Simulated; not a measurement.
# Sn4Ni2, a composed functional: a self-consistent calculation at fixed positions

Program: an electronic-structure code (development build), plane waves with its own PAW datasets. The cell is a known structure type with other elements put in, then strained and with its atoms displaced. It was generated, and needn't be a real material.

## Input

Lengths are in Å, energies in eV and positions fractional. Keys for the starting density, mixing and convergence are left out.

```yaml
crystal:
  lattice:
    - [-0.010982, -0.004199, 5.217762]
    - [3.221694, -3.213293, 2.604719]
    - [3.236459, 3.217077, -2.618198]
  atoms:
    - { symbol: Sn, position: [0.665317, 0.503175, 0.839494] }
    - { symbol: Sn, position: [0.168398, 0.176379, 0.505641] }
    - { symbol: Sn, position: [0.30396, 0.534852, 0.253128] }
    - { symbol: Sn, position: [0.839276, 0.865228, 0.556245] }
    - { symbol: Ni, position: [0.264937, 0.020811, 0.971739] }
    - { symbol: Ni, position: [0.714249, 0.064979, 0.935637] }
kpoints:
  mp_grid: { grid: [5, 4, 4], shift: [0.0, 0.0, 0.5] }
magnetization:
  spin_polarized: true
scf:
  occupations: { method: fermi_dirac }
hamiltonian:
  pseudopotentials: { kind: paw }
  xc: { exchange: r2scan, correlation: pbe }
basis:
  ecutwfc: 500
```

## Result

- Free energy: -35840.8002 eV per cell, -5973.4667 eV per atom (its zero depends on the PAW datasets)
- Energy extrapolated to zero smearing: -35840.7566 eV per cell
- Valence electrons: 92
- k-points at the start of the run: 40
- Spin: collinear, with every site's spin moment under 0.01 μB

Electrons near each atom are the smooth valence density's integral over a sphere (radii in Å: Sn 1.40, Ni 1.38). The spheres may overlap, only waves up to 11 Å⁻¹ are summed, and the values aren't ionic charges.

| Atom | Electrons |
|---|---|
| Sn 1 | 12.46 |
| Sn 2 | 12.41 |
| Sn 3 | 12.31 |
| Sn 4 | 12.48 |
| Ni 5 | 17.81 |
| Ni 6 | 18.10 |

Long-wave Fourier components of the smooth valence density, as its integral over the cell times exp(-iG·r), in electrons:

| h k l | d, Å | Re | Im |
|---|---|---|---|
| 0 0 1 | 4.558 | 14.9 | 11.5 |
| 0 1 0 | 4.553 | 20.9 | -7.38 |
| 1 0 -1 | 4.067 | 5.48 | 4.88 |
| 1 1 -1 | 4.054 | 0.46 | -4.62 |
| 1 1 0 | 4.050 | 1.16 | 1.22 |
| 1 0 0 | 4.048 | -3.03 | -1.36 |
| 0 1 1 | 3.229 | 14.4 | 5.60 |
| 0 1 -1 | 3.213 | 9.76 | -16.1 |
| 2 1 -1 | 2.609 | 3.88 | 15.7 |
| 1 0 -2 | 2.531 | 13.3 | 7.40 |
| 1 -1 -1 | 2.527 | -27.4 | -9.71 |
| 1 1 -2 | 2.524 | -15.9 | -12.3 |
| 1 1 1 | 2.521 | 12.9 | -5.67 |
| 1 2 0 | 2.521 | -18.5 | 3.66 |

This state isn't known to be the ground state.
